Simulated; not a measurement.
# C2As4In2K4, r2SCAN: a self-consistent calculation at fixed positions

Program: an electronic-structure code (development build), plane waves with its own PAW datasets. The cell is a known structure type with other elements put in, at an estimated volume. It was generated, and needn't be a real material.

## Input

Lengths are in Å, energies in eV and positions fractional. Keys for the starting density, mixing and convergence are left out.

```yaml
crystal:
  lattice:
    - [0.0, 0.0, 6.654992]
    - [6.643218, 0.0, 0.0]
    - [3.321609, 7.499854, -3.327496]
  atoms:
    - { symbol: C, position: [0.25, 0.0, 0.0] }
    - { symbol: C, position: [0.75, 0.0, 0.0] }
    - { symbol: As, position: [0.60102, 0.61508, 0.20204] }
    - { symbol: As, position: [0.39898, 0.38492, 0.79796] }
    - { symbol: As, position: [0.89898, 0.81712, 0.79796] }
    - { symbol: As, position: [0.10102, 0.18288, 0.20204] }
    - { symbol: In, position: [0.75, 0.5, 0.0] }
    - { symbol: In, position: [0.25, 0.5, 0.0] }
    - { symbol: K, position: [0.8239, 0.41513, 0.6478] }
    - { symbol: K, position: [0.1761, 0.58487, 0.3522] }
    - { symbol: K, position: [0.6761, 0.06293, 0.3522] }
    - { symbol: K, position: [0.3239, 0.93707, 0.6478] }
kpoints:
  mp_grid: { grid: [3, 3, 3], shift: [0.0, 0.0, 0.5] }
magnetization:
  spin_polarized: false
scf:
  occupations: { method: fermi_dirac }
  lower_state_search: "off"
hamiltonian:
  pseudopotentials: { kind: paw }
  xc: r2scan
basis:
  ecutwfc: 500
```

## Result

- Free energy: -37347.9434 eV per cell, -3112.3286 eV per atom (its zero depends on the PAW datasets)
- Energy extrapolated to zero smearing: -37347.8535 eV per cell
- Valence electrons: 130
- k-points at the start of the run: 8
- Spin: not polarised

Electrons near each atom are the smooth valence density's integral over a sphere (radii in Å: C 1.06, As 1.40, In 1.40, K 1.40). The spheres may overlap, only waves up to 11 Å⁻¹ are summed, and the values aren't ionic charges.

| Atom | Electrons |
|---|---|
| C 1 | 2.97 |
| C 2 | 2.97 |
| As 3 | 13.97 |
| As 4 | 13.97 |
| As 5 | 13.97 |
| As 6 | 13.97 |
| In 7 | 11.54 |
| In 8 | 11.54 |
| K 9 | 7.83 |
| K 10 | 7.83 |
| K 11 | 7.83 |
| K 12 | 7.83 |

Long-wave Fourier components of the smooth valence density, as its integral over the cell times exp(-iG·r), in electrons:

| h k l | d, Å | Re | Im |
|---|---|---|---|
| 0 0 1 | 7.500 | 28.6 | 0.00 |
| 0 1 0 | 6.074 | -23.4 | 0.00 |
| 0 1 1 | 6.074 | -23.4 | 0.00 |
| 0 1 2 | 3.995 | -11.1 | 0.00 |
| 0 1 -1 | 3.995 | -11.1 | 0.00 |
| 1 1 1 | 3.984 | -24.4 | 0.00 |
| 1 1 -1 | 3.984 | 24.4 | 0.00 |
| 1 -1 0 | 3.984 | 24.4 | 0.00 |
| 1 -1 -2 | 3.984 | -24.4 | 0.00 |
| 0 0 2 | 3.750 | -21.7 | 0.00 |
| 2 0 -1 | 3.328 | 43.7 | 0.00 |
| 0 2 1 | 3.322 | -39.3 | 0.00 |
| 2 0 0 | 3.042 | -20.1 | 0.00 |
| 2 0 -2 | 3.042 | -20.1 | 0.00 |

This state isn't known to be the ground state.
